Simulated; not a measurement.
# Ba5Mg20Ge15, r2SCAN: a self-consistent calculation at fixed positions

Program: an electronic-structure code (development build), plane waves with its own PAW datasets. The cell is a slab in vacuum. It was generated, and needn't be a real material.

## Input

Lengths are in Å, energies in eV and positions fractional. Keys for the starting density, mixing and convergence are left out.

```yaml
crystal:
  lattice:
    - [4.435562, 0.0, 0.0]
    - [-0.06015, -17.536485, 0.0]
    - [0.0, 0.0, 27.42309913]
  atoms:
    - { symbol: Ba, position: [0.007784, 0.886888, 0.32427628] }
    - { symbol: Ba, position: [0.96903, 0.426901, 0.40261418] }
    - { symbol: Ba, position: [0.013651, 0.963229, 0.47952696] }
    - { symbol: Ba, position: [0.950029, 0.49726, 0.55384073] }
    - { symbol: Ba, position: [0.986012, 0.018396, 0.63480013] }
    - { symbol: Mg, position: [0.957038, 0.079796, 0.37669926] }
    - { symbol: Mg, position: [0.949657, 0.61432, 0.4451637] }
    - { symbol: Mg, position: [0.028331, 0.146373, 0.53226319] }
    - { symbol: Mg, position: [0.008002, 0.671923, 0.61049409] }
    - { symbol: Mg, position: [0.947872, 0.227648, 0.68546149] }
    - { symbol: Mg, position: [0.499358, 0.574063, 0.37275577] }
    - { symbol: Mg, position: [0.518334, 0.107186, 0.4573113] }
    - { symbol: Mg, position: [0.458969, 0.643738, 0.53182821] }
    - { symbol: Mg, position: [0.463442, 0.16912, 0.60251639] }
    - { symbol: Mg, position: [0.496487, 0.702682, 0.69004233] }
    - { symbol: Mg, position: [0.028677, 0.238431, 0.34332769] }
    - { symbol: Mg, position: [0.971072, 0.768799, 0.42678143] }
    - { symbol: Mg, position: [0.018329, 0.307617, 0.50520617] }
    - { symbol: Mg, position: [0.963854, 0.838029, 0.58413334] }
    - { symbol: Mg, position: [0.035316, 0.386695, 0.66696679] }
    - { symbol: Mg, position: [0.517769, 0.743255, 0.34116909] }
    - { symbol: Mg, position: [0.484199, 0.286576, 0.42338147] }
    - { symbol: Mg, position: [0.482557, 0.814872, 0.50480065] }
    - { symbol: Mg, position: [0.520067, 0.360767, 0.58201893] }
    - { symbol: Mg, position: [0.551774, 0.88104, 0.66648374] }
    - { symbol: Ge, position: [0.017321, 0.662329, 0.36327077] }
    - { symbol: Ge, position: [0.928504, 0.191176, 0.44103025] }
    - { symbol: Ge, position: [0.999055, 0.729186, 0.5209747] }
    - { symbol: Ge, position: [0.032159, 0.251596, 0.5919738] }
    - { symbol: Ge, position: [0.020266, 0.793238, 0.67780712] }
    - { symbol: Ge, position: [0.480819, 0.457726, 0.30995767] }
    - { symbol: Ge, position: [0.49763, 0.996389, 0.38919654] }
    - { symbol: Ge, position: [0.517868, 0.53244, 0.47044825] }
    - { symbol: Ge, position: [0.505863, 0.061529, 0.54818912] }
    - { symbol: Ge, position: [0.523283, 0.604328, 0.62527559] }
    - { symbol: Ge, position: [0.488344, 0.321323, 0.32628292] }
    - { symbol: Ge, position: [0.532958, 0.857529, 0.40699109] }
    - { symbol: Ge, position: [0.502705, 0.400452, 0.49232508] }
    - { symbol: Ge, position: [0.502169, 0.934381, 0.57195861] }
    - { symbol: Ge, position: [0.477999, 0.461988, 0.65027015] }
kpoints:
  mp_grid: { grid: [4, 1, 1], shift: [0.5, 0.0, 0.0] }
magnetization:
  spin_polarized: false
scf:
  occupations: { method: fermi_dirac }
  lower_state_search: "off"
hamiltonian:
  pseudopotentials: { kind: paw }
  xc: r2scan
efield:
  axis: 3
  dipole_correction: true
basis:
  ecutwfc: 500
```

## Result

- Free energy: -132897.1496 eV per cell, -3322.4287 eV per atom (its zero depends on the PAW datasets)
- Energy extrapolated to zero smearing: -132896.9417 eV per cell
- Valence electrons: 460
- k-points at the start of the run: 2
- Spin: not polarised

Electrons near each atom are the smooth valence density's integral over a sphere (radii in Å: Ba 1.40, Mg 1.40, Ge 1.40). The spheres may overlap, only waves up to 11 Å⁻¹ are summed, and the values aren't ionic charges.

| Atom | Electrons |
|---|---|
| Ba 1 | 7.40 |
| Ba 2 | 7.44 |
| Ba 3 | 7.42 |
| Ba 4 | 7.48 |
| Ba 5 | 7.45 |
| Mg 6 | 9.00 |
| Mg 7 | 9.17 |
| Mg 8 | 9.19 |
| Mg 9 | 9.13 |
| Mg 10 | 8.79 |
| Mg 11 | 9.00 |
| Mg 12 | 9.15 |
| Mg 13 | 9.12 |
| Mg 14 | 9.15 |
| Mg 15 | 8.89 |
| Mg 16 | 8.90 |
| Mg 17 | 9.16 |
| Mg 18 | 9.06 |
| Mg 19 | 9.07 |
| Mg 20 | 8.94 |
| Mg 21 | 8.95 |
| Mg 22 | 8.99 |
| Mg 23 | 8.99 |
| Mg 24 | 9.06 |
| Mg 25 | 8.93 |
| Ge 26 | 13.15 |
| Ge 27 | 13.18 |
| Ge 28 | 13.23 |
| Ge 29 | 13.22 |
| Ge 30 | 13.00 |
| Ge 31 | 12.72 |
| Ge 32 | 13.07 |
| Ge 33 | 13.26 |
| Ge 34 | 13.33 |
| Ge 35 | 13.17 |
| Ge 36 | 12.97 |
| Ge 37 | 13.15 |
| Ge 38 | 13.21 |
| Ge 39 | 13.21 |
| Ge 40 | 12.98 |

Long-wave Fourier components of the smooth valence density, as the integral over the cell of the density times exp(-iG·r), in electrons:

| h k l | d, Å | Re | Im |
|---|---|---|---|
| 0 0 1 | 27.423 | -348 | 4.24 |
| 0 1 0 | 17.537 | -16.4 | 10.9 |
| 0 1 1 | 14.774 | -5.18 | -0.43 |
| 0 1 -1 | 14.774 | 15.8 | -9.67 |
| 0 0 2 | 13.711 | 111 | -3.81 |
| 0 1 2 | 10.802 | 18.6 | -7.70 |
| 0 1 -2 | 10.802 | 9.24 | -6.38 |
| 0 0 3 | 9.141 | 62.2 | 0.43 |
| 0 2 0 | 8.768 | -29.9 | 9.86 |
| 0 2 1 | 8.352 | 17.0 | -6.95 |
| 0 2 -1 | 8.352 | 16.8 | 13.7 |
| 0 1 3 | 8.106 | -4.85 | 8.88 |
| 0 1 -3 | 8.106 | -27.3 | 19.3 |
| 0 2 2 | 7.387 | 11.6 | -20.2 |

This state isn't known to be the ground state.
